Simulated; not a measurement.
# Sb2Bi2Ir2, r2SCAN: a self-consistent calculation at fixed positions

Program: an electronic-structure code (development build), plane waves with its own PAW datasets. The cell is a known structure type with other elements put in, at an estimated volume. It was generated, and needn't be a real material.

## Input

Lengths are in Å, energies in eV and positions fractional. Keys for the starting density, mixing and convergence are left out.

```yaml
crystal:
  lattice:
    - [4.581924, 0.0, 0.0]
    - [0.0, 4.581924, 0.0]
    - [0.0, 0.0, 7.142141]
  atoms:
    - { symbol: Sb, position: [0.25, 0.25, 0.7292] }
    - { symbol: Sb, position: [0.75, 0.75, 0.2708] }
    - { symbol: Bi, position: [0.75, 0.25, 0.0] }
    - { symbol: Bi, position: [0.25, 0.75, 0.0] }
    - { symbol: Ir, position: [0.25, 0.25, 0.333] }
    - { symbol: Ir, position: [0.75, 0.75, 0.667] }
kpoints:
  mp_grid: { grid: [4, 4, 3], shift: [0.0, 0.0, 0.0] }
magnetization:
  spin_polarized: false
scf:
  occupations: { method: fermi_dirac, width: 0.053 }
  lower_state_search: "off"
hamiltonian:
  pseudopotentials: { kind: paw }
  xc: r2scan
basis:
  ecutwfc: 500
```

## Result

- Free energy: -61710.9374 eV per cell, -10285.1562 eV per atom (its zero depends on the PAW datasets)
- Energy extrapolated to zero smearing: -61710.9076 eV per cell
- Valence electrons: 94
- k-points at the start of the run: 12
- Spin: not polarised

Electrons near each atom are the smooth valence density's integral over a sphere (radii in Å: Sb 1.40, Bi 1.40, Ir 1.40). The spheres may overlap, only waves up to 11 Å⁻¹ are summed, and the values aren't ionic charges.

| Atom | Electrons |
|---|---|
| Sb 1 | 13.04 |
| Sb 2 | 13.04 |
| Bi 3 | 12.87 |
| Bi 4 | 12.87 |
| Ir 5 | 15.62 |
| Ir 6 | 15.62 |

Long-wave Fourier components of the smooth valence density, as its integral over the cell times exp(-iG·r), in electrons:

| h k l | d, Å | Re | Im |
|---|---|---|---|
| 0 0 1 | 7.142 | 7.28 | 0.00 |
| 0 1 1 | 3.857 | -0.27 | 0.00 |
| 0 1 -1 | 3.857 | 0.27 | 0.00 |
| 1 0 1 | 3.857 | -0.27 | 0.00 |
| 1 0 -1 | 3.857 | 0.27 | 0.00 |
| 0 0 2 | 3.571 | -12.5 | 0.00 |
| 1 1 0 | 3.240 | -23.2 | 0.00 |
| 1 -1 0 | 3.240 | 23.2 | 0.00 |
| 1 1 1 | 2.950 | 27.4 | 0.00 |
| 1 1 -1 | 2.950 | 27.4 | 0.00 |
| 1 -1 1 | 2.950 | -27.4 | 0.00 |
| 1 -1 -1 | 2.950 | -27.4 | 0.00 |
| 0 1 2 | 2.817 | 11.9 | 0.00 |
| 0 1 -2 | 2.817 | -11.9 | 0.00 |

This state isn't known to be the ground state.
